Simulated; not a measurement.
# Al8Ca4, r2SCAN: a self-consistent calculation at fixed positions

Program: an electronic-structure code (development build), plane waves with its own PAW datasets. The cell is a crystal's, with a point defect. It was generated, and needn't be a real material.

## Input

Lengths are in Å, energies in eV and positions fractional. Keys for the starting density, mixing and convergence are left out.

```yaml
crystal:
  lattice:
    - [-4.054235, 8.133215, 4.059832]
    - [4.069949, -0.000448, 4.076443]
    - [4.068514, 4.073254, 0.000986]
  atoms:
    - { symbol: Al, position: [0.046065, 0.181056, 0.151707] }
    - { symbol: Ca, position: [0.580045, 0.735553, 0.082544] }
    - { symbol: Ca, position: [0.461249, 0.347467, 0.833004] }
    - { symbol: Ca, position: [0.943861, 0.846835, 0.878193] }
    - { symbol: Al, position: [0.255758, 0.718124, 0.535382] }
    - { symbol: Al, position: [0.762985, 0.241914, 0.481431] }
    - { symbol: Al, position: [0.032322, 0.499758, 0.433097] }
    - { symbol: Al, position: [0.48341, 0.017849, 0.509289] }
    - { symbol: Al, position: [0.254529, 0.687011, 0.060249] }
    - { symbol: Al, position: [0.757357, 0.236713, 0.013205] }
    - { symbol: Ca, position: [0.242943, 0.236849, 0.501133] }
    - { symbol: Al, position: [0.745569, 0.77088, 0.468406] }
kpoints:
  mp_grid: { grid: [2, 4, 4], shift: [0.5, 0.5, 0.5] }
magnetization:
  spin_polarized: false
scf:
  occupations: { method: fermi_dirac }
  lower_state_search: "off"
hamiltonian:
  pseudopotentials: { kind: paw }
  xc: r2scan
basis:
  ecutwfc: 500
```

## Result

- Free energy: -11609.2913 eV per cell, -967.4409 eV per atom (its zero depends on the PAW datasets)
- Energy extrapolated to zero smearing: -11609.1838 eV per cell
- Valence electrons: 64
- k-points at the start of the run: 16
- Spin: not polarised

Electrons near each atom are the smooth valence density's integral over a sphere (radii in Å: Al 1.40, Ca 1.40). The spheres may overlap, only waves up to 11 Å⁻¹ are summed, and the values aren't ionic charges.

| Atom | Electrons |
|---|---|
| Al 1 | 1.72 |
| Ca 2 | 8.47 |
| Ca 3 | 8.45 |
| Ca 4 | 8.46 |
| Al 5 | 2.00 |
| Al 6 | 1.96 |
| Al 7 | 2.10 |
| Al 8 | 2.01 |
| Al 9 | 2.17 |
| Al 10 | 1.96 |
| Ca 11 | 8.83 |
| Al 12 | 1.98 |

Long-wave Fourier components of the smooth valence density, as the integral over the cell of the density times exp(-iG·r), in electrons:

| h k l | d, Å | Re | Im |
|---|---|---|---|
| 1 0 0 | 9.379 | -5.48 | -2.82 |
| 0 1 0 | 4.915 | 0.03 | -0.20 |
| 1 0 1 | 4.912 | -2.05 | 10.4 |
| 0 1 1 | 4.909 | 3.48 | 13.2 |
| 1 -1 0 | 4.702 | 17.0 | -0.37 |
| 1 1 1 | 4.702 | -3.18 | 8.02 |
| 0 0 1 | 4.700 | 4.29 | 5.31 |
| 2 0 0 | 4.690 | 5.18 | 0.70 |
| 1 1 0 | 4.072 | -4.06 | 5.88 |
| 2 0 1 | 4.070 | 7.05 | 6.72 |
| 1 -1 -1 | 4.065 | -5.81 | -5.81 |
| 2 1 1 | 3.735 | 6.91 | -4.81 |
| 2 -1 0 | 3.732 | -4.22 | -6.05 |
| 1 0 -1 | 3.732 | -4.59 | 9.17 |

This state isn't known to be the ground state.
